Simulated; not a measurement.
# ZrCs2Cl6, PBE: a self-consistent calculation at fixed positions

Program: an electronic-structure code (development build), plane waves with its own PAW datasets. The cell is strained, with displaced atoms. It was generated, and needn't be a real material.

## Input

Lengths are in Å, energies in eV and positions fractional. Keys for the starting density, mixing and convergence are left out.

```yaml
crystal:
  lattice:
    - [0.163806, 5.143118, 5.09583]
    - [5.294184, 0.141685, 5.11795]
    - [5.313952, 5.185005, 0.121918]
  atoms:
    - { symbol: Zr, position: [0.98867, 0.00179, 0.999605] }
    - { symbol: Cs, position: [0.245774, 0.250723, 0.265211] }
    - { symbol: Cs, position: [0.744694, 0.72755, 0.749998] }
    - { symbol: Cl, position: [0.762617, 0.242034, 0.235267] }
    - { symbol: Cl, position: [0.208887, 0.731875, 0.247492] }
    - { symbol: Cl, position: [0.250099, 0.787875, 0.759459] }
    - { symbol: Cl, position: [0.774612, 0.245568, 0.725614] }
    - { symbol: Cl, position: [0.231544, 0.239185, 0.786014] }
    - { symbol: Cl, position: [0.796215, 0.722777, 0.223864] }
kpoints:
  mp_grid: { grid: [3, 3, 3], shift: [0.0, 0.0, 0.5] }
magnetization:
  spin_polarized: false
scf:
  occupations: { method: fermi_dirac }
  lower_state_search: "off"
hamiltonian:
  pseudopotentials: { kind: paw }
  xc: pbe
basis:
  ecutwfc: 420
```

## Result

- Free energy: -22019.8267 eV per cell, -2446.6474 eV per atom (its zero depends on the PAW datasets)
- Energy extrapolated to zero smearing: -22019.8267 eV per cell
- Valence electrons: 72
- k-points at the start of the run: 14
- Spin: not polarised

Electrons near each atom are the smooth valence density's integral over a sphere (radii in Å: Zr 1.40, Cs 1.40, Cl 1.28). The spheres may overlap, only waves up to 11 Å⁻¹ are summed, and the values aren't ionic charges.

| Atom | Electrons |
|---|---|
| Zr 1 | 10.13 |
| Cs 2 | 6.70 |
| Cs 3 | 6.70 |
| Cl 4 | 6.25 |
| Cl 5 | 6.29 |
| Cl 6 | 6.30 |
| Cl 7 | 6.25 |
| Cl 8 | 6.26 |
| Cl 9 | 6.28 |

Long-wave Fourier components of the smooth valence density, as the integral over the cell of the density times exp(-iG·r), in electrons:

| h k l | d, Å | Re | Im |
|---|---|---|---|
| 1 1 1 | 6.074 | 14.9 | 0.84 |
| 0 0 1 | 5.884 | 11.2 | -0.06 |
| 0 1 0 | 5.856 | 9.08 | -0.45 |
| 1 0 0 | 5.825 | 14.6 | 0.54 |
| 0 1 1 | 5.218 | 8.18 | 3.27 |
| 1 0 1 | 5.090 | 8.37 | -2.23 |
| 1 1 0 | 5.044 | 7.87 | -1.14 |
| 1 1 2 | 3.709 | 6.99 | -1.47 |
| 1 2 1 | 3.678 | 6.50 | 4.45 |
| 2 1 1 | 3.617 | 7.18 | -1.13 |
| 1 -1 0 | 3.581 | 6.10 | -1.80 |
| 1 0 -1 | 3.578 | 6.74 | 1.75 |
| 0 1 -1 | 3.549 | 6.29 | -1.27 |
| 1 2 2 | 3.191 | 0.50 | 1.09 |

This state isn't known to be the ground state.
